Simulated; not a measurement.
# La2O2Te, PBE: a self-consistent calculation at fixed positions

Program: an electronic-structure code (development build), plane waves with its own PAW datasets. The cell is strained, with displaced atoms. It was generated, and needn't be a real material.

## Input

Lengths are in Å, energies in eV and positions fractional. Keys for the starting density, mixing and convergence are left out.

```yaml
crystal:
  lattice:
    - [-0.008464, 4.112809, 0.002952]
    - [4.094803, -0.008464, 0.002494]
    - [2.039204, 2.047478, -6.562029]
  atoms:
    - { symbol: La, position: [0.327439, 0.364987, 0.318917] }
    - { symbol: La, position: [0.722767, 0.653158, 0.714863] }
    - { symbol: O, position: [0.729672, 0.270751, 0.494853] }
    - { symbol: O, position: [0.230302, 0.726393, 0.498003] }
    - { symbol: Te, position: [0.986868, 0.016428, 0.016666] }
kpoints:
  mp_grid: { grid: [5, 5, 3], shift: [0.5, 0.0, 0.5] }
magnetization:
  spin_polarized: false
scf:
  occupations: { method: fermi_dirac, width: 0.0533 }
  lower_state_search: "off"
hamiltonian:
  pseudopotentials: { kind: paw }
  xc: pbe
basis:
  ecutwfc: 420
```

## Result

- Free energy: -20624.3351 eV per cell, -4124.8670 eV per atom (its zero depends on the PAW datasets)
- Energy extrapolated to zero smearing: -20624.3351 eV per cell
- Valence electrons: 50
- k-points at the start of the run: 38
- Spin: not polarised

Electrons near each atom are the smooth valence density's integral over a sphere (radii in Å: La 1.40, O 0.95, Te 1.40). The spheres may overlap, only waves up to 11 Å⁻¹ are summed, and the values aren't ionic charges.

| Atom | Electrons |
|---|---|
| La 1 | 8.34 |
| La 2 | 8.26 |
| O 3 | 5.66 |
| O 4 | 5.73 |
| Te 5 | 14.23 |

Long-wave Fourier components of the smooth valence density, as the integral over the cell of the density times exp(-iG·r), in electrons:

| h k l | d, Å | Re | Im |
|---|---|---|---|
| 0 0 1 | 6.565 | -2.93 | -1.19 |
| 1 0 0 | 3.926 | 7.82 | 1.56 |
| 1 0 1 | 3.923 | 2.78 | 2.17 |
| 0 1 0 | 3.910 | 2.89 | -0.85 |
| 0 1 1 | 3.908 | 6.40 | -1.27 |
| 0 0 2 | 3.282 | 12.4 | -0.08 |
| 1 0 -1 | 2.999 | 17.3 | 1.32 |
| 1 0 2 | 2.995 | 15.4 | -3.58 |
| 0 1 -1 | 2.992 | 18.4 | 0.35 |
| 0 1 2 | 2.988 | 15.4 | -4.99 |
| 1 -1 0 | 2.908 | 7.37 | -0.08 |
| 1 1 1 | 2.896 | 7.29 | -4.86 |
| 1 -1 -1 | 2.659 | 12.2 | 3.17 |
| 1 -1 1 | 2.659 | 16.5 | 1.81 |

This state isn't known to be the ground state.
